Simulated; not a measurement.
# Co4B4Ho2, PBE +U: a self-consistent calculation at fixed positions

Program: an electronic-structure code (development build), plane waves with its own PAW datasets. The cell is strained, with displaced atoms. It was generated, and needn't be a real material.

## Input

Lengths are in Å, energies in eV and positions fractional. Keys for the starting density, mixing and convergence are left out.

```yaml
crystal:
  lattice:
    - [-1.884161, 1.840964, 4.553172]
    - [3.587603, -0.006111, -0.067037]
    - [-0.012222, 6.984114, 0.141101]
  atoms:
    - { symbol: Co, position: [0.493723, 0.277059, 0.64914] }
    - { symbol: Co, position: [0.507706, 0.278665, 0.13488] }
    - { symbol: Co, position: [0.557191, 0.713563, 0.862803] }
    - { symbol: Co, position: [0.495211, 0.749391, 0.394107] }
    - { symbol: B, position: [0.725249, 0.391108, 0.335165] }
    - { symbol: B, position: [0.775932, 0.408929, 0.794161] }
    - { symbol: B, position: [0.193408, 0.555639, 0.220962] }
    - { symbol: B, position: [0.275619, 0.799386, 0.695395] }
    - { symbol: Ho, position: [0.04554, 0.05881, 0.983667] }
    - { symbol: Ho, position: [0.940537, 0.026749, 0.502552] }
kpoints:
  mp_grid: { grid: [4, 6, 3], shift: [0.0, 0.5, 0.5] }
magnetization:
  spin_polarized: true
scf:
  occupations: { method: fermi_dirac, width: 0.0407 }
hamiltonian:
  pseudopotentials: { kind: paw }
  xc: pbe
  hubbard:
    projectors: all-electron-ortho-atomic
    sites:
      - { species: Co, l: d, u_eff: 6.01 }
      - { species: Ho, l: f, u_eff: 6.7 }
basis:
  ecutwfc: 420
```

## Result

- Free energy: -43748.7335 eV per cell, -4374.8733 eV per atom (its zero depends on the PAW datasets)
- Energy extrapolated to zero smearing: -43748.7218 eV per cell
- Valence electrons: 122
- k-points at the start of the run: 36
- Spin: collinear
- Total spin moment of the cell: about 2.4 μB

Electrons near each atom are the smooth valence density's integral over a sphere (radii in Å: Co 1.39, B 1.15, Ho 1.40). The spheres may overlap, only waves up to 11 Å⁻¹ are summed, and the values aren't ionic charges. The spin moments are the program's own, from other spheres that don't overlap.

| Atom | Electrons | Spin moment, μB |
|---|---|---|
| Co 1 | 18.18 | 0.79 |
| Co 2 | 17.02 | 1.74 |
| Co 3 | 17.50 | 1.51 |
| Co 4 | 17.28 | -1.63 |
| B 5 | 3.02 | 0.01 |
| B 6 | 3.19 | -0.08 |
| B 7 | 2.79 | -0.04 |
| B 8 | 3.54 | -0.03 |
| Ho 9 | 19.13 | -4.00 |
| Ho 10 | 19.27 | 3.98 |

Long-wave Fourier components of the smooth valence density, as its integral over the cell times exp(-iG·r), in electrons:

| h k l | d, Å | Re | Im |
|---|---|---|---|
| 0 0 1 | 6.416 | -2.19 | 5.52 |
| 1 0 1 | 4.632 | -0.52 | -7.40 |
| 1 0 0 | 4.479 | -25.7 | 6.37 |
| 1 -1 0 | 3.373 | 33.9 | 5.14 |
| 1 0 2 | 3.297 | 23.8 | 4.06 |
| 0 1 0 | 3.286 | 16.2 | -7.45 |
| 0 0 2 | 3.208 | 18.6 | 3.20 |
| 1 -1 1 | 3.172 | 8.43 | -2.09 |
| 1 0 -1 | 3.136 | 4.73 | -4.37 |
| 0 1 1 | 3.129 | -4.22 | -4.57 |
| 1 -1 -1 | 2.829 | 4.94 | -15.9 |
| 0 1 -1 | 2.756 | -1.88 | -5.82 |
| 1 -1 2 | 2.504 | -19.4 | 17.7 |
| 0 1 2 | 2.498 | -16.6 | 1.54 |

A later search on this cell and these settings reached a lower state, so the state above isn't the ground state. An open f shell has many self-consistent states, and a run often ends in a higher one.
